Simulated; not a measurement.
# H6Y2Ho2, PBE +U: a self-consistent calculation at fixed positions

Program: an electronic-structure code (development build), plane waves with its own PAW datasets. The cell is a known structure type with other elements put in, at an estimated volume. It was generated, and needn't be a real material.

## Input

Lengths are in Å, energies in eV and positions fractional. Keys for the starting density, mixing and convergence are left out.

```yaml
crystal:
  lattice:
    - [7.95951192, 0.0, 0.0]
    - [0.0, 3.97975596, 0.0]
    - [0.0, 0.0, 3.97975596]
  atoms:
    - { symbol: H, position: [0.25, 0.0, 0.0] }
    - { symbol: H, position: [0.75, 0.0, 0.0] }
    - { symbol: H, position: [0.0, 0.5, 0.0] }
    - { symbol: H, position: [0.5, 0.5, 0.0] }
    - { symbol: H, position: [0.0, 0.0, 0.5] }
    - { symbol: H, position: [0.5, 0.0, 0.5] }
    - { symbol: "Y", position: [0.0, 0.0, 0.0] }
    - { symbol: "Y", position: [0.5, 0.0, 0.0] }
    - { symbol: Ho, position: [0.25, 0.5, 0.5], spin: 4.0 }
    - { symbol: Ho, position: [0.75, 0.5, 0.5], spin: 4.0 }
kpoints:
  mp_grid: { grid: [3, 5, 5], shift: [0.5, 0.0, 0.0] }
magnetization:
  spin_polarized: true
scf:
  occupations: { method: methfessel_paxton, width: 0.1563 }
hamiltonian:
  pseudopotentials: { kind: paw }
  xc: pbe
  hubbard:
    projectors: all-electron-ortho-atomic
    sites: [{ species: Ho, l: f, u_eff: 6.92 }]
basis:
  ecutwfc: 420
```

## Result

- Free energy: -30432.1320 eV per cell, -3043.2132 eV per atom (its zero depends on the PAW datasets)
- Energy extrapolated to zero smearing: -30432.1315 eV per cell
- Valence electrons: 70
- k-points at the start of the run: 38 (the crystal's symmetry wasn't imposed)
- Spin: collinear
- Total spin moment of the cell: about 7.0 μB

Electrons near each atom are the smooth valence density's integral over a sphere (radii in Å: H 0.66, Y 1.40, Ho 1.40). The spheres may overlap, only waves up to 11 Å⁻¹ are summed, and the values aren't ionic charges. The spin moments are the program's own, from other spheres that don't overlap.

| Atom | Electrons | Spin moment, μB |
|---|---|---|
| H 1 | 0.71 | 0.00 |
| H 2 | 0.71 | 0.00 |
| H 3 | 0.71 | 0.00 |
| H 4 | 0.71 | 0.00 |
| H 5 | 0.71 | 0.00 |
| H 6 | 0.71 | 0.00 |
| Y 7 | 9.27 | 0.04 |
| Y 8 | 9.27 | 0.04 |
| Ho 9 | 18.99 | 3.07 |
| Ho 10 | 18.99 | 3.07 |

Long-wave Fourier components of the smooth valence density, as its integral over the cell times exp(-iG·r), in electrons:

| h k l | d, Å | Re | Im |
|---|---|---|---|
| 0 0 1 | 3.980 | -16.3 | 0.00 |
| 0 1 0 | 3.980 | -16.3 | 0.00 |
| 2 0 0 | 3.980 | -16.3 | 0.00 |
| 0 1 1 | 2.814 | 34.5 | 0.00 |
| 0 1 -1 | 2.814 | 34.5 | 0.00 |
| 2 0 1 | 2.814 | 34.5 | 0.00 |
| 2 0 -1 | 2.814 | 34.5 | 0.00 |
| 2 1 0 | 2.814 | 34.5 | 0.00 |
| 2 -1 0 | 2.814 | 34.5 | 0.00 |
| 2 1 1 | 2.298 | -18.3 | 0.00 |
| 2 1 -1 | 2.298 | -18.3 | 0.00 |
| 2 -1 1 | 2.298 | -18.3 | 0.00 |
| 2 -1 -1 | 2.298 | -18.3 | 0.00 |
| 0 0 2 | 1.990 | 27.7 | 0.00 |

This state isn't known to be the ground state. An open f shell has many self-consistent states, and a run often ends in a higher one.
